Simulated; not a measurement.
# Li4Fe2Si2O8, PBE +U: a self-consistent calculation at fixed positions

Program: an electronic-structure code (development build), plane waves with its own PAW datasets. The cell is strained, with displaced atoms. It was generated, and needn't be a real material.

## Input

Lengths are in Å, energies in eV and positions fractional. Keys for the starting density, mixing and convergence are left out.

```yaml
crystal:
  lattice:
    - [6.249403, -0.01649, -0.009794]
    - [-0.014057, 5.345431, 0.039145]
    - [-0.007757, 0.03637, 4.90182]
  symmetry: { detect: false, time_reversal: true }
  atoms:
    - { symbol: Li, position: [0.240989, 0.326975, 0.009299] }
    - { symbol: Li, position: [0.249389, 0.670245, 0.50437] }
    - { symbol: Li, position: [0.756733, 0.329541, 0.009686] }
    - { symbol: Li, position: [0.745716, 0.669331, 0.507415] }
    - { symbol: Fe, position: [0.500681, 0.822545, 0.991198], spin: 4.0 }
    - { symbol: Fe, position: [0.995865, 0.174231, 0.491148], spin: 4.0 }
    - { symbol: Si, position: [0.002427, 0.835755, 0.00971] }
    - { symbol: Si, position: [0.499285, 0.173144, 0.507584] }
    - { symbol: O, position: [0.215508, 0.684719, 0.888687] }
    - { symbol: O, position: [0.281436, 0.315164, 0.402067] }
    - { symbol: O, position: [0.784191, 0.680387, 0.897611] }
    - { symbol: O, position: [0.719794, 0.3098, 0.396153] }
    - { symbol: O, position: [0.001436, 0.124672, 0.930618] }
    - { symbol: O, position: [0.501132, 0.873204, 0.423694] }
    - { symbol: O, position: [0.492902, 0.175952, 0.845734] }
    - { symbol: O, position: [0.99008, 0.8261, 0.347803] }
kpoints:
  mp_grid: { grid: [3, 4, 4], shift: [0.5, 0.0, 0.0] }
magnetization:
  spin_polarized: true
scf:
  occupations: { method: fermi_dirac, width: 0.0194 }
  lower_state_search: standard
hamiltonian:
  pseudopotentials: { kind: paw }
  xc: pbe
  hubbard:
    projectors: all-electron-ortho-atomic
    sites: [{ species: Fe, l: d, u_eff: 6.87 }]
basis:
  ecutwfc: 420
```

## Result

- Free energy: -15602.2365 eV per cell, -975.1398 eV per atom (its zero depends on the PAW datasets)
- Energy extrapolated to zero smearing: -15602.2365 eV per cell
- Valence electrons: 100
- k-points at the start of the run: 26
- Spin: collinear
- Total spin moment of the cell: about 0.0 μB

Electrons near each atom are the smooth valence density's integral over a sphere (radii in Å: Li 1.40, Fe 1.40, Si 1.40, O 0.95). The spheres may overlap, only waves up to 11 Å⁻¹ are summed, and the values aren't ionic charges. The spin moments are the program's own, from other spheres that don't overlap.

| Atom | Electrons | Spin moment, μB |
|---|---|---|
| Li 1 | 3.83 | 0.00 |
| Li 2 | 3.79 | 0.00 |
| Li 3 | 3.78 | 0.00 |
| Li 4 | 3.85 | 0.00 |
| Fe 5 | 15.50 | 3.35 |
| Fe 6 | 15.59 | -3.30 |
| Si 7 | 6.98 | 0.00 |
| Si 8 | 6.94 | 0.00 |
| O 9 | 5.84 | 0.02 |
| O 10 | 5.87 | -0.02 |
| O 11 | 5.84 | 0.02 |
| O 12 | 5.88 | -0.02 |
| O 13 | 5.89 | -0.02 |
| O 14 | 5.83 | 0.02 |
| O 15 | 5.85 | 0.03 |
| O 16 | 5.86 | -0.03 |

Long-wave Fourier components of the smooth valence density, as its integral over the cell times exp(-iG·r), in electrons:

| h k l | d, Å | Re | Im |
|---|---|---|---|
| 1 0 0 | 6.249 | 0.42 | 0.49 |
| 0 1 0 | 5.345 | 14.4 | -0.05 |
| 0 0 1 | 4.901 | -0.20 | 0.03 |
| 1 -1 0 | 4.072 | 0.38 | 14.5 |
| 1 1 0 | 4.051 | -0.01 | -14.1 |
| 1 0 -1 | 3.862 | -15.9 | 2.59 |
| 1 0 1 | 3.851 | -14.2 | -3.37 |
| 0 1 1 | 3.639 | -2.31 | 19.9 |
| 0 1 -1 | 3.586 | 1.90 | 20.6 |
| 1 -1 -1 | 3.153 | -7.42 | 1.78 |
| 1 1 1 | 3.137 | -7.59 | -2.93 |
| 2 0 0 | 3.125 | 18.9 | 1.22 |
| 1 -1 1 | 3.112 | -6.18 | -2.54 |
| 1 1 -1 | 3.109 | -7.37 | 1.21 |

This state isn't known to be the ground state.
